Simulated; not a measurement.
# NaNbO3, HSE06: a self-consistent calculation at fixed positions

Program: an electronic-structure code (development build), plane waves with its own PAW datasets. The cell is strained, with displaced atoms. It was generated, and needn't be a real material.

## Input

Lengths are in Å, energies in eV and positions fractional. Keys for the starting density, mixing and convergence are left out.

```yaml
crystal:
  lattice:
    - [3.865265, 0.006151, -0.022013]
    - [0.006151, 3.900671, -0.008225]
    - [-0.022013, -0.008225, 3.918369]
  atoms:
    - { symbol: Na, position: [0.010318, 0.998376, 0.009835] }
    - { symbol: Nb, position: [0.503311, 0.499779, 0.499528] }
    - { symbol: O, position: [0.489282, 0.503956, 0.991803] }
    - { symbol: O, position: [0.998199, 0.50075, 0.487665] }
    - { symbol: O, position: [0.500066, 0.997535, 0.520086] }
kpoints:
  mp_grid: { grid: [2, 2, 2], shift: [0, 0, 0] }
magnetization:
  spin_polarized: true
scf:
  occupations: { method: cold, width: 0.0407 }
hamiltonian:
  pseudopotentials: { kind: paw }
  xc: hse06
basis:
  ecutwfc: 420
```

## Result

The hybrid ran on the mesh above. Its free energy and density were then corrected to a 5×5×5 mesh, by adding the change that a PBE run showed between the two meshes.

- Free energy: -7747.6176 eV per cell, -1549.5235 eV per atom (its zero depends on the PAW datasets)
- Valence electrons: 40
- k-points at the start of the run: 8
- Spin: collinear, with every site's spin moment under 0.01 μB

Electrons near each atom are the smooth valence density's integral over a sphere (radii in Å: Na 1.40, Nb 1.40, O 0.95). The spheres may overlap, only waves up to 11 Å⁻¹ are summed, and the values aren't ionic charges.

| Atom | Electrons |
|---|---|
| Na 1 | 8.22 |
| Nb 2 | 12.25 |
| O 3 | 5.83 |
| O 4 | 5.86 |
| O 5 | 5.84 |

Long-wave Fourier components of the smooth valence density, as the integral over the cell of the density times exp(-iG·r), in electrons:

| h k l | d, Å | Re | Im |
|---|---|---|---|
| 0 0 1 | 3.918 | -6.14 | 0.05 |
| 0 1 0 | 3.901 | -6.15 | 0.30 |
| 1 0 0 | 3.865 | -6.11 | -0.59 |
| 0 1 -1 | 2.770 | 8.12 | -0.17 |
| 1 0 -1 | 2.767 | 8.06 | 0.59 |
| 0 1 1 | 2.759 | 8.08 | 0.36 |
| 1 1 0 | 2.750 | 8.04 | -0.39 |
| 1 -1 0 | 2.741 | 7.99 | -0.23 |
| 1 0 1 | 2.736 | 7.98 | -2.35 |
| 1 1 -1 | 2.263 | 11.9 | 0.36 |
| 1 -1 -1 | 2.252 | 11.9 | 0.35 |
| 1 -1 1 | 2.241 | 11.7 | -0.36 |
| 1 1 1 | 2.239 | 11.8 | -0.35 |
| 0 0 2 | 1.959 | 17.6 | -0.59 |

This state isn't known to be the ground state.
